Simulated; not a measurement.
# BaGeMn3, r2SCAN: a self-consistent calculation at fixed positions

Program: an electronic-structure code (development build), plane waves with its own PAW datasets. The cell is a known structure type with other elements put in, then strained and with its atoms displaced. It was generated, and needn't be a real material.

## Input

Lengths are in Å, energies in eV and positions fractional. Keys for the starting density, mixing and convergence are left out.

```yaml
crystal:
  lattice:
    - [4.241542, -0.002956, 0.008318]
    - [-0.002956, 4.237396, -0.00038]
    - [0.008318, -0.00038, 4.219563]
  atoms:
    - { symbol: Ba, position: [0.029624, 0.018116, 0.993054] }
    - { symbol: Ge, position: [0.489043, 0.511542, 0.482974] }
    - { symbol: Mn, position: [0.997622, 0.522852, 0.504789] }
    - { symbol: Mn, position: [0.484944, 0.00362, 0.491703] }
    - { symbol: Mn, position: [0.490504, 0.517998, 0.975043] }
kpoints:
  mp_grid: { grid: [4, 4, 4], shift: [0.0, 0.0, 0.0] }
magnetization:
  spin_polarized: false
scf:
  occupations: { method: gaussian, width: 0.0248 }
  lower_state_search: "off"
hamiltonian:
  pseudopotentials: { kind: paw }
  xc: r2scan
basis:
  ecutwfc: 500
```

## Result

- Free energy: -21969.7142 eV per cell, -4393.9428 eV per atom (its zero depends on the PAW datasets)
- Energy extrapolated to zero smearing: -21969.7119 eV per cell
- Valence electrons: 69
- k-points at the start of the run: 36
- Spin: not polarised

Electrons near each atom are the smooth valence density's integral over a sphere (radii in Å: Ba 1.40, Ge 1.40, Mn 1.40). The spheres may overlap, only waves up to 11 Å⁻¹ are summed, and the values aren't ionic charges.

| Atom | Electrons |
|---|---|
| Ba 1 | 7.69 |
| Ge 2 | 14.98 |
| Mn 3 | 15.01 |
| Mn 4 | 15.02 |
| Mn 5 | 15.05 |

Long-wave Fourier components of the smooth valence density, as its integral over the cell times exp(-iG·r), in electrons:

| h k l | d, Å | Re | Im |
|---|---|---|---|
| 1 0 0 | 4.242 | -18.1 | -3.56 |
| 0 1 0 | 4.237 | -18.0 | 3.09 |
| 0 0 1 | 4.220 | -18.2 | 0.70 |
| 1 -1 0 | 3.000 | 2.66 | 0.10 |
| 1 0 1 | 2.997 | 2.68 | 0.67 |
| 1 1 0 | 2.996 | 2.67 | -1.00 |
| 0 1 -1 | 2.990 | 2.85 | 0.12 |
| 0 1 1 | 2.990 | 2.54 | -2.51 |
| 1 0 -1 | 2.986 | 2.65 | -0.11 |
| 1 -1 1 | 2.448 | 20.2 | 3.45 |
| 1 1 1 | 2.446 | 20.3 | -0.77 |
| 1 -1 -1 | 2.442 | 20.4 | 1.89 |
| 1 1 -1 | 2.440 | 20.2 | -2.33 |
| 2 0 0 | 2.121 | 32.3 | 3.26 |

This state isn't known to be the ground state.
